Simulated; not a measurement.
# TbRu3B2, PBE: a self-consistent calculation at fixed positions

Program: an electronic-structure code (development build), plane waves with its own PAW datasets. The cell is strained, with displaced atoms. It was generated, and needn't be a real material.

## Input

Lengths are in Å, energies in eV and positions fractional. Keys for the starting density, mixing and convergence are left out.

```yaml
crystal:
  lattice:
    - [5.521722, -0.112528, -0.026876]
    - [-2.858313, 4.800256, 0.047319]
    - [-0.014722, 0.02143, 3.011131]
  atoms:
    - { symbol: Tb, position: [0.969758, 0.959047, 0.030422] }
    - { symbol: Ru, position: [0.463629, 0.965025, 0.455703] }
    - { symbol: Ru, position: [0.556877, 0.570953, 0.534475] }
    - { symbol: Ru, position: [0.989119, 0.495178, 0.511765] }
    - { symbol: B, position: [0.326027, 0.623767, 0.014969] }
    - { symbol: B, position: [0.689356, 0.315612, 0.978448] }
kpoints:
  mp_grid: { grid: [4, 4, 6], shift: [0.0, 0.0, 0.5] }
magnetization:
  spin_polarized: true
scf:
  occupations: { method: cold, width: 0.0658 }
hamiltonian:
  pseudopotentials: { kind: paw }
  xc: pbe
basis:
  ecutwfc: 420
```

## Result

- Free energy: -27892.7842 eV per cell, -4648.7974 eV per atom (its zero depends on the PAW datasets)
- Energy extrapolated to zero smearing: -27892.7841 eV per cell
- Valence electrons: 73
- k-points at the start of the run: 48
- Spin: collinear
- Total spin moment of the cell: about 6.0 μB

Electrons near each atom are the smooth valence density's integral over a sphere (radii in Å: Tb 1.40, Ru 1.40, B 1.15). The spheres may overlap, only waves up to 11 Å⁻¹ are summed, and the values aren't ionic charges. The spin moments are the program's own, from other spheres that don't overlap.

| Atom | Electrons | Spin moment, μB |
|---|---|---|
| Tb 1 | 17.03 | 5.94 |
| Ru 2 | 15.52 | -0.03 |
| Ru 3 | 15.68 | 0.03 |
| Ru 4 | 15.71 | 0.01 |
| B 5 | 3.28 | 0.00 |
| B 6 | 3.12 | 0.00 |

Long-wave Fourier components of the smooth valence density, as its integral over the cell times exp(-iG·r), in electrons:

| h k l | d, Å | Re | Im |
|---|---|---|---|
| 1 -1 0 | 4.856 | -0.11 | 0.07 |
| 0 1 0 | 4.741 | 0.19 | 11.4 |
| 1 0 0 | 4.687 | 1.19 | 5.44 |
| 0 0 1 | 3.011 | -14.3 | -2.00 |
| 1 -2 0 | 2.792 | 4.81 | -7.20 |
| 2 -1 0 | 2.759 | 4.00 | 4.10 |
| 1 1 0 | 2.696 | 1.18 | -5.99 |
| 1 -1 -1 | 2.577 | 17.0 | -2.19 |
| 0 1 1 | 2.558 | 16.5 | -8.92 |
| 1 -1 1 | 2.542 | 16.6 | 0.70 |
| 1 0 -1 | 2.534 | 16.6 | 0.99 |
| 1 0 1 | 2.532 | 14.6 | -0.43 |
| 0 1 -1 | 2.526 | 15.4 | 3.55 |
| 2 -2 0 | 2.428 | 31.5 | 1.23 |

This state isn't known to be the ground state. An open f shell has many self-consistent states, and a run often ends in a higher one.
